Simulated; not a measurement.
# Zr2Ti2As2, PBE: a self-consistent calculation at fixed positions

Program: an electronic-structure code (development build), plane waves with its own PAW datasets. The cell matches entry 4000091 of the Crystallography Open Database, at 1.028 times its volume per atom.

## Input

Lengths are in Å, energies in eV and positions fractional. Keys for the starting density, mixing and convergence are left out.

```yaml
crystal:
  lattice:
    - [0.0, 3.827557, 0.0]
    - [3.827557, 0.0, 0.0]
    - [1.913779, 1.913779, -7.468823]
  atoms:
    - { symbol: Zr, position: [0.32097, 0.32097, 0.35806] }
    - { symbol: Zr, position: [0.67903, 0.67903, 0.64194] }
    - { symbol: Ti, position: [0.5, 0.0, 0.0] }
    - { symbol: Ti, position: [0.0, 0.5, 0.0] }
    - { symbol: As, position: [0.13029, 0.13029, 0.73942] }
    - { symbol: As, position: [0.86971, 0.86971, 0.26058] }
kpoints:
  mp_grid: { grid: [5, 5, 3], shift: [0.0, 0.0, 0.0] }
magnetization:
  spin_polarized: false
scf:
  occupations: { method: fermi_dirac }
  lower_state_search: "off"
hamiltonian:
  pseudopotentials: { kind: paw }
  xc: pbe
basis:
  ecutwfc: 420
```

## Result

- Free energy: -23085.2926 eV per cell, -3847.5488 eV per atom (its zero depends on the PAW datasets)
- Energy extrapolated to zero smearing: -23085.2359 eV per cell
- Valence electrons: 78
- k-points at the start of the run: 24
- Spin: not polarised

Electrons near each atom are the smooth valence density's integral over a sphere (radii in Å: Zr 1.40, Ti 1.40, As 1.40). The spheres may overlap, only waves up to 11 Å⁻¹ are summed, and the values aren't ionic charges.

| Atom | Electrons |
|---|---|
| Zr 1 | 10.03 |
| Zr 2 | 10.03 |
| Ti 3 | 11.07 |
| Ti 4 | 11.07 |
| As 5 | 14.41 |
| As 6 | 14.41 |

Long-wave Fourier components of the smooth valence density, as its integral over the cell times exp(-iG·r), in electrons:

| h k l | d, Å | Re | Im |
|---|---|---|---|
| 0 0 1 | 7.469 | 6.84 | 0.00 |
| 0 0 2 | 3.734 | -8.55 | 0.00 |
| 0 1 0 | 3.708 | 9.10 | 0.00 |
| 0 1 1 | 3.708 | 9.10 | 0.00 |
| 1 0 0 | 3.708 | 9.10 | 0.00 |
| 1 0 1 | 3.708 | 9.10 | 0.00 |
| 0 1 2 | 3.035 | -4.15 | 0.00 |
| 0 1 -1 | 3.035 | -4.15 | 0.00 |
| 1 0 2 | 3.035 | -4.15 | 0.00 |
| 1 0 -1 | 3.035 | -4.15 | 0.00 |
| 1 -1 0 | 2.707 | 15.8 | 0.00 |
| 1 1 1 | 2.707 | 15.8 | 0.00 |
| 1 1 2 | 2.545 | -19.7 | 0.00 |
| 1 1 0 | 2.545 | -19.7 | 0.00 |

This state isn't known to be the ground state.
